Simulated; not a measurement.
# V, PBE: a self-consistent calculation at fixed positions

Program: an electronic-structure code (development build), plane waves with its own PAW datasets. The system is an isolated atom, molecule or cluster in a periodic box.

## Input

Lengths are in Å, energies in eV and positions fractional. Keys for the starting density, mixing and convergence are left out.

```yaml
crystal:
  lattice:
    - [7.455094, 0.0, 0.0]
    - [0.0, 5.967867, 0.0]
    - [0.0, 0.0, 9.577765]
  atoms:
    - { symbol: V, position: [0.332637, 0.739687, 0.437492] }
kpoints:
  mp_grid: { grid: [1, 1, 1], shift: [0.0, 0.0, 0.0] }
magnetization:
  spin_polarized: false
scf:
  occupations: { method: fermi_dirac }
  lower_state_search: "off"
hamiltonian:
  pseudopotentials: { kind: paw }
  xc: pbe
basis:
  ecutwfc: 420
```

## Result

- Free energy: -2905.1012 eV per cell, -2905.1012 eV per atom (its zero depends on the PAW datasets)
- Energy extrapolated to zero smearing: -2904.7493 eV per cell
- Valence electrons: 13
- k-points at the start of the run: 1
- Spin: not polarised

Electrons near each atom are the smooth valence density's integral over a sphere (radii in Å: V 1.40). The spheres may overlap, only waves up to 11 Å⁻¹ are summed, and the values aren't ionic charges.

| Atom | Electrons |
|---|---|
| V 1 | 11.39 |

Long-wave Fourier components of the smooth valence density, as its integral over the cell times exp(-iG·r), in electrons:

| h k l | d, Å | Re | Im |
|---|---|---|---|
| 0 0 1 | 9.578 | -11.3 | -4.67 |
| 1 0 0 | 7.455 | -5.82 | -10.2 |
| 0 1 0 | 5.968 | -0.72 | 11.0 |
| 1 0 1 | 5.883 | 1.41 | 11.1 |
| 1 0 -1 | 5.883 | 8.81 | 6.82 |
| 0 1 1 | 5.065 | 4.67 | -9.48 |
| 0 1 -1 | 5.065 | -3.40 | -10.0 |
| 0 0 2 | 4.789 | 7.42 | 7.42 |
| 1 1 0 | 4.659 | 9.22 | -4.50 |
| 1 -1 0 | 4.659 | -8.56 | 5.66 |
| 1 1 1 | 4.190 | -9.84 | 0.61 |
| 1 1 -1 | 4.190 | -6.53 | 7.39 |
| 1 -1 1 | 4.190 | 9.67 | -1.87 |
| 1 -1 -1 | 4.190 | 5.51 | -8.16 |

This state isn't known to be the ground state.
